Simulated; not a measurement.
# I2Ba2H2, PBE: a self-consistent calculation at fixed positions

Program: an electronic-structure code (development build), plane waves with its own PAW datasets. The cell matches entry 1534963 of the Crystallography Open Database, at 1.031 times its volume per atom.

## Input

Lengths are in Å, energies in eV and positions fractional. Keys for the starting density, mixing and convergence are left out.

```yaml
crystal:
  lattice:
    - [4.763641, 0.0, 0.0]
    - [0.0, 4.763641, 0.0]
    - [0.0, 0.0, 7.830311]
  atoms:
    - { symbol: I, position: [0.25, 0.25, 0.6578] }
    - { symbol: I, position: [0.75, 0.75, 0.3422] }
    - { symbol: Ba, position: [0.25, 0.25, 0.1767] }
    - { symbol: Ba, position: [0.75, 0.75, 0.8233] }
    - { symbol: H, position: [0.75, 0.25, 0.0] }
    - { symbol: H, position: [0.25, 0.75, 0.0] }
kpoints:
  mp_grid: { grid: [4, 4, 3], shift: [0.5, 0.5, 0.0] }
magnetization:
  spin_polarized: false
scf:
  occupations: { method: fermi_dirac }
  lower_state_search: "off"
hamiltonian:
  pseudopotentials: { kind: paw }
  xc: pbe
basis:
  ecutwfc: 420
```

## Result

- Free energy: -26964.0616 eV per cell, -4494.0103 eV per atom (its zero depends on the PAW datasets)
- Energy extrapolated to zero smearing: -26964.0616 eV per cell
- Valence electrons: 56
- k-points at the start of the run: 6
- Spin: not polarised

Electrons near each atom are the smooth valence density's integral over a sphere (radii in Å: I 1.40, Ba 1.40, H 0.66). The spheres may overlap, only waves up to 11 Å⁻¹ are summed, and the values aren't ionic charges.

| Atom | Electrons |
|---|---|
| I 1 | 15.15 |
| I 2 | 15.15 |
| Ba 3 | 7.32 |
| Ba 4 | 7.32 |
| H 5 | 0.62 |
| H 6 | 0.62 |

Long-wave Fourier components of the smooth valence density, as its integral over the cell times exp(-iG·r), in electrons:

| h k l | d, Å | Re | Im |
|---|---|---|---|
| 0 0 1 | 7.830 | -7.74 | 0.00 |
| 0 1 1 | 4.070 | 11.7 | 0.00 |
| 0 1 -1 | 4.070 | -11.7 | 0.00 |
| 1 0 1 | 4.070 | 11.7 | 0.00 |
| 1 0 -1 | 4.070 | -11.7 | 0.00 |
| 0 0 2 | 3.915 | -14.1 | 0.00 |
| 1 1 0 | 3.368 | -28.7 | 0.00 |
| 1 -1 0 | 3.368 | 28.7 | 0.00 |
| 1 1 1 | 3.094 | 9.86 | 0.00 |
| 1 1 -1 | 3.094 | 9.86 | 0.00 |
| 1 -1 1 | 3.094 | -9.86 | 0.00 |
| 1 -1 -1 | 3.094 | -9.86 | 0.00 |
| 0 1 2 | 3.025 | -24.2 | 0.00 |
| 0 1 -2 | 3.025 | 24.2 | 0.00 |

This state isn't known to be the ground state.
